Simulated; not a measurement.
# In4N8H4, PBE: a self-consistent calculation at fixed positions

Program: an electronic-structure code (development build), plane waves with its own PAW datasets. The cell is a known structure type with other elements put in, then strained and with its atoms displaced. It was generated, and needn't be a real material.

## Input

Lengths are in Å, energies in eV and positions fractional. Keys for the starting density, mixing and convergence are left out.

```yaml
crystal:
  lattice:
    - [10.483598, 0.311709, -0.191273]
    - [0.094659, 3.176579, -0.045505]
    - [-0.088247, -0.069135, 4.911587]
  atoms:
    - { symbol: In, position: [0.35614, 0.228394, 0.53727] }
    - { symbol: In, position: [0.139245, 0.777726, 0.05471] }
    - { symbol: In, position: [0.852261, 0.262316, 0.961494] }
    - { symbol: In, position: [0.648021, 0.759835, 0.459601] }
    - { symbol: "N", position: [0.196043, 0.262372, 0.284872] }
    - { symbol: "N", position: [0.294397, 0.72667, 0.791098] }
    - { symbol: "N", position: [0.700608, 0.26819, 0.184501] }
    - { symbol: "N", position: [0.808798, 0.70135, 0.716036] }
    - { symbol: "N", position: [0.446971, 0.733909, 0.278558] }
    - { symbol: "N", position: [0.051067, 0.257448, 0.790093] }
    - { symbol: "N", position: [0.944713, 0.743271, 0.215952] }
    - { symbol: "N", position: [0.555126, 0.237211, 0.697832] }
    - { symbol: H, position: [0.427436, 0.73899, 0.091659] }
    - { symbol: H, position: [0.083092, 0.247518, 0.602971] }
    - { symbol: H, position: [0.918928, 0.766471, 0.423144] }
    - { symbol: H, position: [0.57764, 0.196577, 0.914876] }
kpoints:
  mp_grid: { grid: [2, 6, 4], shift: [0.0, 0.0, 0.5] }
magnetization:
  spin_polarized: false
scf:
  occupations: { method: fermi_dirac }
  lower_state_search: "off"
hamiltonian:
  pseudopotentials: { kind: paw }
  xc: pbe
basis:
  ecutwfc: 420
```

## Result

- Free energy: -25510.1802 eV per cell, -1594.3863 eV per atom (its zero depends on the PAW datasets)
- Energy extrapolated to zero smearing: -25509.9752 eV per cell
- Valence electrons: 96
- k-points at the start of the run: 24
- Spin: not polarised

Electrons near each atom are the smooth valence density's integral over a sphere (radii in Å: In 1.40, N 1.02, H 0.66). The spheres may overlap, only waves up to 11 Å⁻¹ are summed, and the values aren't ionic charges.

| Atom | Electrons |
|---|---|
| In 1 | 11.95 |
| In 2 | 12.08 |
| In 3 | 12.26 |
| In 4 | 11.92 |
| N 5 | 4.82 |
| N 6 | 4.68 |
| N 7 | 4.75 |
| N 8 | 4.84 |
| N 9 | 5.01 |
| N 10 | 4.96 |
| N 11 | 4.91 |
| N 12 | 4.91 |
| H 13 | 1.13 |
| H 14 | 1.01 |
| H 15 | 0.88 |
| H 16 | 0.83 |

Long-wave Fourier components of the smooth valence density, as its integral over the cell times exp(-iG·r), in electrons:

| h k l | d, Å | Re | Im |
|---|---|---|---|
| 1 0 0 | 10.465 | 0.82 | 0.70 |
| 2 0 0 | 5.232 | -8.73 | -0.09 |
| 0 0 1 | 4.908 | 0.53 | -1.10 |
| 1 0 -1 | 4.504 | 24.2 | 0.95 |
| 1 0 1 | 4.385 | 22.3 | 0.62 |
| 2 0 -1 | 3.644 | 7.05 | -0.14 |
| 2 0 1 | 3.519 | -7.50 | -0.39 |
| 3 0 0 | 3.488 | -0.49 | -1.03 |
| 0 1 0 | 3.171 | -0.16 | -0.17 |
| 1 1 0 | 3.086 | -0.97 | -1.77 |
| 1 -1 0 | 2.987 | -0.86 | -2.58 |
| 3 0 -1 | 2.891 | -19.8 | -1.70 |
| 3 0 1 | 2.797 | -21.8 | -0.68 |
| 2 1 0 | 2.786 | 10.9 | -1.69 |

This state isn't known to be the ground state.
